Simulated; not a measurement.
# Cs2Cd2Br6, PBE: a self-consistent calculation at fixed positions

Program: an electronic-structure code (development build), plane waves with its own PAW datasets. The cell matches entry 4312887 of the Crystallography Open Database, at 1.019 times its volume per atom.

## Input

Lengths are in Å, energies in eV and positions fractional. Keys for the starting density, mixing and convergence are left out.

```yaml
crystal:
  lattice:
    - [3.887809, 6.733882, 0.0]
    - [-3.887809, 6.733882, 0.0]
    - [0.0, 0.0, 6.783455]
  atoms:
    - { symbol: Cs, position: [0.3333, 0.3334, 0.6336] }
    - { symbol: Cs, position: [0.6666, 0.6667, 0.1336] }
    - { symbol: Cd, position: [0.0, 0.0, 0.3784] }
    - { symbol: Cd, position: [0.0, 0.0, 0.8784] }
    - { symbol: Br, position: [0.33195, 0.83402, 0.6321] }
    - { symbol: Br, position: [0.16598, 0.16597, 0.1321] }
    - { symbol: Br, position: [0.83403, 0.33195, 0.6321] }
    - { symbol: Br, position: [0.66805, 0.16598, 0.1321] }
    - { symbol: Br, position: [0.83402, 0.83403, 0.6321] }
    - { symbol: Br, position: [0.16597, 0.66805, 0.1321] }
kpoints:
  mp_grid: { grid: [3, 3, 3], shift: [0.0, 0.0, 0.5] }
magnetization:
  spin_polarized: false
scf:
  occupations: { method: fermi_dirac }
  lower_state_search: "off"
hamiltonian:
  pseudopotentials: { kind: paw }
  xc: pbe
basis:
  ecutwfc: 420
```

## Result

- Free energy: -44562.3528 eV per cell, -4456.2353 eV per atom (its zero depends on the PAW datasets)
- Energy extrapolated to zero smearing: -44562.3528 eV per cell
- Valence electrons: 100
- k-points at the start of the run: 10
- Spin: not polarised

Electrons near each atom are the smooth valence density's integral over a sphere (radii in Å: Cs 1.40, Cd 1.40, Br 1.40). The spheres may overlap, only waves up to 11 Å⁻¹ are summed, and the values aren't ionic charges.

| Atom | Electrons |
|---|---|
| Cs 1 | 6.67 |
| Cs 2 | 6.67 |
| Cd 3 | 18.57 |
| Cd 4 | 18.57 |
| Br 5 | 6.07 |
| Br 6 | 6.07 |
| Br 7 | 6.07 |
| Br 8 | 6.07 |
| Br 9 | 6.07 |
| Br 10 | 6.07 |

Long-wave Fourier components of the smooth valence density, as its integral over the cell times exp(-iG·r), in electrons:

| h k l | d, Å | Re | Im |
|---|---|---|---|
| 1 0 0 | 6.734 | 35.5 | 0.00 |
| 0 1 0 | 6.734 | 35.5 | 0.00 |
| 1 1 0 | 6.734 | 35.5 | 0.00 |
| 0 1 1 | 4.779 | 0.82 | 0.63 |
| 0 1 -1 | 4.779 | -0.82 | 0.63 |
| 1 0 1 | 4.779 | 0.82 | 0.63 |
| 1 0 -1 | 4.779 | -0.82 | 0.63 |
| 1 1 1 | 4.779 | -0.82 | -0.63 |
| 1 1 -1 | 4.779 | 0.82 | -0.63 |
| 1 -1 0 | 3.888 | 31.4 | 0.01 |
| 2 1 0 | 3.888 | 31.4 | 0.00 |
| 1 2 0 | 3.888 | 31.4 | 0.00 |
| 0 0 2 | 3.392 | -1.48 | 0.21 |
| 2 0 0 | 3.367 | 14.7 | 0.00 |

This state isn't known to be the ground state.
